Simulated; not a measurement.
# K2CoCl6I, r2SCAN +U: a self-consistent calculation at fixed positions

Program: an electronic-structure code (development build), plane waves with its own PAW datasets. The cell is a crystal's, with a point defect. It was generated, and needn't be a real material.

## Input

Lengths are in Å, energies in eV and positions fractional. Keys for the starting density, mixing and convergence are left out.

```yaml
crystal:
  lattice:
    - [-0.17213, 4.929158, 5.265073]
    - [4.836314, -0.050464, 5.143407]
    - [4.908781, 4.879959, -0.122931]
  atoms:
    - { symbol: K, position: [0.227485, 0.256353, 0.25699] }
    - { symbol: K, position: [0.754653, 0.753011, 0.739398] }
    - { symbol: Co, position: [0.989113, 0.009305, 0.995309] }
    - { symbol: Cl, position: [0.791611, 0.220172, 0.250048] }
    - { symbol: Cl, position: [0.230201, 0.772832, 0.259286] }
    - { symbol: Cl, position: [0.20661, 0.771466, 0.775317] }
    - { symbol: Cl, position: [0.73852, 0.227401, 0.779928] }
    - { symbol: Cl, position: [0.23569, 0.267787, 0.754304] }
    - { symbol: Cl, position: [0.771474, 0.733189, 0.278956] }
    - { symbol: I, position: [0.506168, 0.4931, 0.491476] }
kpoints:
  mp_grid: { grid: [3, 3, 3], shift: [0.5, 0.0, 0.0] }
magnetization:
  spin_polarized: false
scf:
  occupations: { method: fermi_dirac }
  lower_state_search: "off"
hamiltonian:
  pseudopotentials: { kind: paw }
  xc: r2scan
  hubbard:
    projectors: all-electron-ortho-atomic
    sites: [{ species: Co, l: d, u_eff: 6.45 }]
basis:
  ecutwfc: 500
```

## Result

- Free energy: -22251.2160 eV per cell, -2225.1216 eV per atom (its zero depends on the PAW datasets)
- Energy extrapolated to zero smearing: -22251.1479 eV per cell
- Valence electrons: 94
- k-points at the start of the run: 14
- Spin: not polarised

Electrons near each atom are the smooth valence density's integral over a sphere (radii in Å: K 1.40, Co 1.39, Cl 1.28, I 1.40). The spheres may overlap, only waves up to 11 Å⁻¹ are summed, and the values aren't ionic charges.

| Atom | Electrons |
|---|---|
| K 1 | 7.78 |
| K 2 | 7.78 |
| Co 3 | 16.39 |
| Cl 4 | 6.28 |
| Cl 5 | 6.24 |
| Cl 6 | 6.26 |
| Cl 7 | 6.28 |
| Cl 8 | 6.22 |
| Cl 9 | 6.22 |
| I 10 | 15.04 |

Eigenvalues of the Hubbard occupation matrices (for one spin):

- Co 3 3d: 0.12 0.71 0.99 0.99 1.00

Long-wave Fourier components of the smooth valence density, as its integral over the cell times exp(-iG·r), in electrons:

| h k l | d, Å | Re | Im |
|---|---|---|---|
| 1 0 0 | 5.955 | 7.07 | 1.66 |
| 0 0 1 | 5.874 | 1.05 | -0.34 |
| 0 1 0 | 5.774 | 3.20 | -1.42 |
| 1 1 1 | 5.692 | 0.88 | -0.26 |
| 1 1 0 | 5.261 | 25.9 | 1.58 |
| 0 1 1 | 4.954 | 25.6 | -0.85 |
| 1 0 1 | 4.929 | 25.2 | -1.17 |
| 1 0 -1 | 3.696 | 28.2 | 0.46 |
| 0 1 -1 | 3.599 | 28.1 | -2.83 |
| 2 1 1 | 3.595 | 27.5 | 3.12 |
| 1 -1 0 | 3.530 | 28.0 | 0.91 |
| 1 2 1 | 3.523 | 27.3 | 2.09 |
| 1 1 2 | 3.459 | 27.0 | 3.13 |
| 2 1 0 | 3.184 | 1.83 | 1.25 |

A later search on this cell and these settings reached a state 5.8 meV per atom lower, so the state above isn't the ground state.
